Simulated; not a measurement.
# C3SNOH3, r2SCAN: a self-consistent calculation at fixed positions

Program: an electronic-structure code (development build), plane waves with its own PAW datasets. The system is an isolated atom, molecule or cluster in a periodic box.

## Input

Lengths are in Å, energies in eV and positions fractional. Keys for the starting density, mixing and convergence are left out.

```yaml
crystal:
  lattice:
    - [13.508712, 0.0, 0.0]
    - [0.0, 11.300145, 0.0]
    - [0.0, 0.0, 12.139259]
  atoms:
    - { symbol: C, position: [0.475208304, 0.424839879, 0.368939608] }
    - { symbol: S, position: [0.344519279, 0.450173666, 0.386239232] }
    - { symbol: C, position: [0.35319807, 0.545917208, 0.505184062] }
    - { symbol: "N", position: [0.41056782, 0.517798348, 0.587059679] }
    - { symbol: C, position: [0.56352327, 0.404980786, 0.360520927] }
    - { symbol: O, position: [0.665359916, 0.383641062, 0.346105094] }
    - { symbol: H, position: [0.311018499, 0.628194186, 0.50874004] }
    - { symbol: H, position: [0.416410921, 0.569608164, 0.653894906] }
    - { symbol: H, position: [0.688981501, 0.371805814, 0.419977935] }
kpoints:
  mp_grid: { grid: [1, 1, 1], shift: [0.0, 0.0, 0.0] }
magnetization:
  spin_polarized: false
scf:
  occupations: { method: fixed }
  lower_state_search: "off"
hamiltonian:
  pseudopotentials: { kind: paw }
  xc: r2scan
basis:
  ecutwfc: 500
```

## Result

- Free energy: -2656.5640 eV per cell, -295.1738 eV per atom (its zero depends on the PAW datasets)
- Valence electrons: 32
- k-points at the start of the run: 1
- Spin: not polarised

Electrons near each atom are the smooth valence density's integral over a sphere (radii in Å: C 1.06, S 1.32, N 1.02, O 0.95, H 0.66). The spheres may overlap, only waves up to 11 Å⁻¹ are summed, and the values aren't ionic charges.

| Atom | Electrons |
|---|---|
| C 1 | 4.40 |
| S 2 | 5.60 |
| C 3 | 4.58 |
| N 4 | 5.35 |
| C 5 | 4.62 |
| O 6 | 5.93 |
| H 7 | 0.87 |
| H 8 | 0.98 |
| H 9 | 1.06 |

Long-wave Fourier components of the smooth valence density, as its integral over the cell times exp(-iG·r), in electrons:

| h k l | d, Å | Re | Im |
|---|---|---|---|
| 1 0 0 | 13.509 | -21.8 | -4.97 |
| 0 0 1 | 12.139 | -23.0 | -11.4 |
| 0 1 0 | 11.300 | -27.0 | -7.64 |
| 1 0 1 | 9.029 | 19.8 | 12.8 |
| 1 0 -1 | 9.029 | 11.5 | -1.51 |
| 1 1 0 | 8.668 | 23.5 | 10.8 |
| 1 -1 0 | 8.668 | 13.8 | 0.49 |
| 0 1 1 | 8.271 | 11.7 | 12.8 |
| 0 1 -1 | 8.271 | 27.7 | -4.58 |
| 1 1 1 | 7.054 | -14.3 | -16.3 |
| 1 1 -1 | 7.054 | -19.2 | -1.01 |
| 1 -1 1 | 7.054 | -18.5 | -6.07 |
| 1 -1 -1 | 7.054 | -1.98 | 0.30 |
| 2 0 0 | 6.754 | 1.72 | 6.70 |

This state isn't known to be the ground state.
